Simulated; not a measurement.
# Ni2P6Er2, r2SCAN: a self-consistent calculation at fixed positions

Program: an electronic-structure code (development build), plane waves with its own PAW datasets. The cell is a known structure type with other elements put in, then strained and with its atoms displaced. It was generated, and needn't be a real material.

## Input

Lengths are in Å, energies in eV and positions fractional. Keys for the starting density, mixing and convergence are left out.

```yaml
crystal:
  lattice:
    - [-3.885352, 0.036433, -0.024838]
    - [0.03586, -3.927059, -0.044798]
    - [0.046977, 2.082465, 10.382141]
  atoms:
    - { symbol: Ni, position: [0.48422, 0.635656, 0.23211] }
    - { symbol: P, position: [0.022084, 0.561895, 0.115725] }
    - { symbol: Er, position: [0.022877, 0.155598, 0.339255] }
    - { symbol: P, position: [0.507685, 0.088769, 0.125337] }
    - { symbol: P, position: [0.518689, 0.276676, 0.571102] }
    - { symbol: Ni, position: [0.511189, 0.372515, 0.774708] }
    - { symbol: P, position: [0.522279, 0.73297, 0.444572] }
    - { symbol: Er, position: [0.97252, 0.808507, 0.642469] }
    - { symbol: P, position: [0.026203, 0.472306, 0.891511] }
    - { symbol: P, position: [0.47843, 0.923692, 0.879364] }
kpoints:
  mp_grid: { grid: [5, 5, 2], shift: [0.0, 0.5, 0.0] }
magnetization:
  spin_polarized: false
scf:
  occupations: { method: fermi_dirac }
  lower_state_search: standard
hamiltonian:
  pseudopotentials: { kind: paw }
  xc: r2scan
basis:
  ecutwfc: 500
```

## Result

- Free energy: -40444.6319 eV per cell, -4044.4632 eV per atom (its zero depends on the PAW datasets)
- Energy extrapolated to zero smearing: -40444.2524 eV per cell
- Valence electrons: 110
- k-points at the start of the run: 26
- Spin: not polarised

Electrons near each atom are the smooth valence density's integral over a sphere (radii in Å: Ni 1.38, P 1.39, Er 1.40). The spheres may overlap, only waves up to 11 Å⁻¹ are summed, and the values aren't ionic charges.

| Atom | Electrons |
|---|---|
| Ni 1 | 18.46 |
| P 2 | 4.71 |
| Er 3 | 20.10 |
| P 4 | 4.64 |
| P 5 | 5.05 |
| Ni 6 | 18.46 |
| P 7 | 4.95 |
| Er 8 | 20.16 |
| P 9 | 4.63 |
| P 10 | 4.63 |

Long-wave Fourier components of the smooth valence density, as its integral over the cell times exp(-iG·r), in electrons:

| h k l | d, Å | Re | Im |
|---|---|---|---|
| 0 0 1 | 10.357 | -14.6 | -1.34 |
| 0 0 2 | 5.178 | -37.2 | -0.65 |
| 1 0 0 | 3.885 | -2.45 | -0.27 |
| 0 1 -1 | 3.873 | -10.6 | 1.20 |
| 0 1 0 | 3.841 | -6.17 | 2.67 |
| 1 0 -1 | 3.653 | -11.4 | -0.49 |
| 1 0 1 | 3.622 | -24.0 | -3.17 |
| 0 0 3 | 3.452 | 11.5 | 6.56 |
| 0 1 -2 | 3.447 | -14.7 | 0.60 |
| 0 1 1 | 3.379 | -11.0 | -6.12 |
| 1 0 -2 | 3.127 | 10.8 | 3.03 |
| 1 0 2 | 3.088 | 19.3 | -0.89 |
| 0 1 -3 | 2.883 | 42.1 | -0.59 |
| 0 1 2 | 2.817 | 37.5 | 3.20 |

This state isn't known to be the ground state.
